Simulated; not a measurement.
# LaBr, PBE0: a self-consistent calculation at fixed positions

Program: an electronic-structure code (development build), plane waves with its own PAW datasets. The cell is a known structure type with other elements put in, then strained and with its atoms displaced. It was generated, and needn't be a real material.

## Input

Lengths are in Å, energies in eV and positions fractional. Keys for the starting density, mixing and convergence are left out.

```yaml
crystal:
  lattice:
    - [-0.002359, 3.07155, 3.052139]
    - [3.048447, 0.011853, 3.037927]
    - [3.059605, 3.068496, 0.000695]
  atoms:
    - { symbol: La, position: [0.514167, 0.492205, 0.496524] }
    - { symbol: Br, position: [0.067006, 0.926152, 0.980526] }
kpoints:
  mp_grid: { grid: [3, 3, 3], shift: [0, 0, 0] }
magnetization:
  spin_polarized: false
scf:
  occupations: { method: fermi_dirac }
hamiltonian:
  pseudopotentials: { kind: paw }
  xc: pbe0
basis:
  ecutwfc: 420
```

## Result

The hybrid ran on the mesh above. Its free energy and density were then corrected to a 5×5×5 mesh, by adding the change that a PBE run showed between the two meshes.

- Free energy: -9040.6389 eV per cell, -4520.3195 eV per atom (its zero depends on the PAW datasets)
- Valence electrons: 18
- k-points at the start of the run: 14
- Spin: not polarised

Electrons near each atom are the smooth valence density's integral over a sphere (radii in Å: La 1.40, Br 1.40). The spheres may overlap, only waves up to 11 Å⁻¹ are summed, and the values aren't ionic charges.

| Atom | Electrons |
|---|---|
| La 1 | 8.25 |
| Br 2 | 6.26 |

Long-wave Fourier components of the smooth valence density, as its integral over the cell times exp(-iG·r), in electrons:

| h k l | d, Å | Re | Im |
|---|---|---|---|
| 1 0 0 | 3.535 | -1.73 | -1.09 |
| 1 1 1 | 3.531 | -1.48 | 0.73 |
| 0 0 1 | 3.530 | -1.45 | 0.32 |
| 0 1 0 | 3.513 | -1.82 | 1.41 |
| 1 0 1 | 3.064 | 6.83 | -1.12 |
| 0 1 1 | 3.055 | 6.43 | 1.86 |
| 1 1 0 | 3.045 | 6.89 | -0.04 |
| 1 1 2 | 2.167 | 2.95 | 0.34 |
| 2 1 1 | 2.165 | 2.95 | -0.49 |
| 1 0 -1 | 2.161 | 2.78 | -0.80 |
| 1 -1 0 | 2.160 | 2.56 | -1.16 |
| 0 1 -1 | 2.155 | 2.94 | 0.44 |
| 1 2 1 | 2.152 | 2.75 | 0.74 |
| 2 1 2 | 1.849 | -0.55 | 0.07 |

This state isn't known to be the ground state.
